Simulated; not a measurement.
# Li3Tl3Y3, a composed functional: a self-consistent calculation at fixed positions

Program: an electronic-structure code (development build), plane waves with its own PAW datasets. The cell is a known structure type with other elements put in, at an estimated volume. It was generated, and needn't be a real material.

## Input

Lengths are in Å, energies in eV and positions fractional. Keys for the starting density, mixing and convergence are left out.

```yaml
crystal:
  lattice:
    - [3.830376, 6.634401, 0.0]
    - [-3.830376, 6.634401, 0.0]
    - [0.0, 0.0, 3.708761]
  atoms:
    - { symbol: Li, position: [0.0, 0.0, 0.5] }
    - { symbol: Tl, position: [0.245, 0.755, 0.0] }
    - { symbol: Tl, position: [0.755, 0.0, 0.0] }
    - { symbol: Tl, position: [0.0, 0.245, 0.0] }
    - { symbol: Li, position: [0.3333, 0.3334, 0.0] }
    - { symbol: Li, position: [0.6667, 0.6666, 0.0] }
    - { symbol: "Y", position: [0.585, 0.415, 0.5] }
    - { symbol: "Y", position: [0.415, 0.0, 0.5] }
    - { symbol: "Y", position: [0.0, 0.585, 0.5] }
kpoints:
  mp_grid: { grid: [3, 3, 5], shift: [0.0, 0.0, 0.0] }
magnetization:
  spin_polarized: false
scf:
  occupations: { method: gaussian, width: 0.017 }
  lower_state_search: "off"
hamiltonian:
  pseudopotentials: { kind: paw }
  xc: { exchange: { pbe: 0.68, rpw86: 0.32 }, correlation: lda }
basis:
  ecutwfc: 420
```

## Result

- Free energy: -47036.6972 eV per cell, -5226.2997 eV per atom (its zero depends on the PAW datasets)
- Energy extrapolated to zero smearing: -47036.6947 eV per cell
- Valence electrons: 81
- k-points at the start of the run: 12
- Spin: not polarised

Electrons near each atom are the smooth valence density's integral over a sphere (radii in Å: Li 1.40, Tl 1.40, Y 1.40). The spheres may overlap, only waves up to 11 Å⁻¹ are summed, and the values aren't ionic charges.

| Atom | Electrons |
|---|---|
| Li 1 | 3.18 |
| Tl 2 | 11.52 |
| Tl 3 | 11.52 |
| Tl 4 | 11.52 |
| Li 5 | 2.96 |
| Li 6 | 2.96 |
| Y 7 | 8.90 |
| Y 8 | 8.90 |
| Y 9 | 8.90 |

Long-wave Fourier components of the smooth valence density, as its integral over the cell times exp(-iG·r), in electrons:

| h k l | d, Å | Re | Im |
|---|---|---|---|
| 0 1 0 | 6.634 | 5.33 | 0.00 |
| 1 0 0 | 6.634 | 5.33 | 0.00 |
| 1 1 0 | 6.634 | 5.33 | 0.00 |
| 1 -1 0 | 3.830 | -9.82 | 4.19 |
| 1 2 0 | 3.830 | -9.82 | 4.19 |
| 2 1 0 | 3.830 | -9.82 | -4.19 |
| 0 0 1 | 3.709 | 8.02 | 0.00 |
| 0 2 0 | 3.317 | 3.65 | 0.00 |
| 2 0 0 | 3.317 | 3.65 | 0.00 |
| 2 2 0 | 3.317 | 3.65 | 0.00 |
| 0 1 1 | 3.237 | 8.18 | 0.00 |
| 0 1 -1 | 3.237 | 8.18 | 0.00 |
| 1 0 1 | 3.237 | 8.18 | 0.00 |
| 1 0 -1 | 3.237 | 8.18 | 0.00 |

This state isn't known to be the ground state.
